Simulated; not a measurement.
# OSCH4, r2SCAN: a self-consistent calculation at fixed positions

Program: an electronic-structure code (development build), plane waves with its own PAW datasets. The system is an isolated atom, molecule or cluster in a periodic box.

## Input

Lengths are in Å, energies in eV and positions fractional. Keys for the starting density, mixing and convergence are left out.

```yaml
crystal:
  lattice:
    - [11.281009, 0.0, 0.0]
    - [0.0, 12.177224, 0.0]
    - [0.0, 0.0, 11.338284]
  atoms:
    - { symbol: O, position: [0.598103294, 0.581694657, 0.585096614] }
    - { symbol: S, position: [0.469606422, 0.508894422, 0.60013348] }
    - { symbol: C, position: [0.484149332, 0.425979863, 0.472176027] }
    - { symbol: H, position: [0.577395948, 0.627681959, 0.514270978] }
    - { symbol: H, position: [0.554558776, 0.372318041, 0.466065355] }
    - { symbol: H, position: [0.401896706, 0.379047518, 0.46854698] }
    - { symbol: H, position: [0.488428522, 0.473046095, 0.39986652] }
kpoints:
  mp_grid: { grid: [1, 1, 1], shift: [0.0, 0.0, 0.0] }
magnetization:
  spin_polarized: false
scf:
  occupations: { method: gaussian, width: 0.0123 }
  lower_state_search: "off"
hamiltonian:
  pseudopotentials: { kind: paw }
  xc: r2scan
basis:
  ecutwfc: 500
```

## Result

- Free energy: -1788.7123 eV per cell, -255.5303 eV per atom (its zero depends on the PAW datasets)
- Energy extrapolated to zero smearing: -1788.7123 eV per cell
- Valence electrons: 20
- k-points at the start of the run: 1
- Spin: not polarised

Electrons near each atom are the smooth valence density's integral over a sphere (radii in Å: O 0.95, S 1.32, C 1.06, H 0.66). The spheres may overlap, only waves up to 11 Å⁻¹ are summed, and the values aren't ionic charges.

| Atom | Electrons |
|---|---|
| O 1 | 5.83 |
| S 2 | 5.84 |
| C 3 | 4.73 |
| H 4 | 0.96 |
| H 5 | 0.95 |
| H 6 | 0.87 |
| H 7 | 1.00 |

Long-wave Fourier components of the smooth valence density, as its integral over the cell times exp(-iG·r), in electrons:

| h k l | d, Å | Re | Im |
|---|---|---|---|
| 0 1 0 | 12.177 | -17.3 | 0.67 |
| 0 0 1 | 11.338 | -17.0 | 4.99 |
| 1 0 0 | 11.281 | -17.6 | 2.12 |
| 0 1 1 | 8.298 | 12.2 | -4.81 |
| 0 1 -1 | 8.298 | 17.0 | 4.23 |
| 1 1 0 | 8.276 | 13.1 | -1.83 |
| 1 -1 0 | 8.276 | 17.5 | -1.49 |
| 1 0 1 | 7.997 | 13.6 | -5.99 |
| 1 0 -1 | 7.997 | 16.3 | 2.32 |
| 1 1 1 | 6.684 | -7.98 | 4.35 |
| 1 1 -1 | 6.684 | -14.1 | -1.67 |
| 1 -1 1 | 6.684 | -15.7 | 6.11 |
| 1 -1 -1 | 6.684 | -13.9 | -3.02 |
| 0 2 0 | 6.089 | 10.8 | -1.31 |

This state isn't known to be the ground state.
